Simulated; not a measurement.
# CaTl, r2SCAN: a self-consistent calculation at fixed positions

Program: an electronic-structure code (development build), plane waves with its own PAW datasets. The cell matches entry 9008809 of the Crystallography Open Database, at 1.050 times its volume per atom.

## Input

Lengths are in Å, energies in eV and positions fractional. Keys for the starting density, mixing and convergence are left out.

```yaml
crystal:
  lattice:
    - [3.90973475, 0.0, 0.0]
    - [0.0, 3.90973475, 0.0]
    - [0.0, 0.0, 3.90973475]
  atoms:
    - { symbol: Ca, position: [0.0, 0.0, 0.0] }
    - { symbol: Tl, position: [0.5, 0.5, 0.5] }
kpoints:
  mp_grid: { grid: [5, 5, 5], shift: [0.0, 0.0, 0.0] }
magnetization:
  spin_polarized: false
scf:
  occupations: { method: gaussian, width: 0.2372 }
  lower_state_search: "off"
hamiltonian:
  pseudopotentials: { kind: paw }
  xc: r2scan
basis:
  ecutwfc: 500
```

## Result

- Free energy: -13281.2480 eV per cell, -6640.6240 eV per atom (its zero depends on the PAW datasets)
- Energy extrapolated to zero smearing: -13281.2260 eV per cell
- Valence electrons: 23
- k-points at the start of the run: 10
- Spin: not polarised

Electrons near each atom are the smooth valence density's integral over a sphere (radii in Å: Ca 1.40, Tl 1.40). The spheres may overlap, only waves up to 11 Å⁻¹ are summed, and the values aren't ionic charges.

| Atom | Electrons |
|---|---|
| Ca 1 | 8.37 |
| Tl 2 | 11.34 |

Long-wave Fourier components of the smooth valence density, as its integral over the cell times exp(-iG·r), in electrons:

| h k l | d, Å | Re | Im |
|---|---|---|---|
| 0 0 1 | 3.910 | -2.10 | 0.00 |
| 0 1 0 | 3.910 | -2.10 | 0.00 |
| 1 0 0 | 3.910 | -2.10 | 0.00 |
| 0 1 1 | 2.765 | 11.4 | 0.00 |
| 0 1 -1 | 2.765 | 11.4 | 0.00 |
| 1 0 1 | 2.765 | 11.4 | 0.00 |
| 1 0 -1 | 2.765 | 11.4 | 0.00 |
| 1 1 0 | 2.765 | 11.4 | 0.00 |
| 1 -1 0 | 2.765 | 11.4 | 0.00 |
| 1 1 1 | 2.257 | -0.38 | 0.00 |
| 1 1 -1 | 2.257 | -0.38 | 0.00 |
| 1 -1 1 | 2.257 | -0.38 | 0.00 |
| 1 -1 -1 | 2.257 | -0.38 | 0.00 |
| 0 0 2 | 1.955 | 7.12 | 0.00 |

This state isn't known to be the ground state.
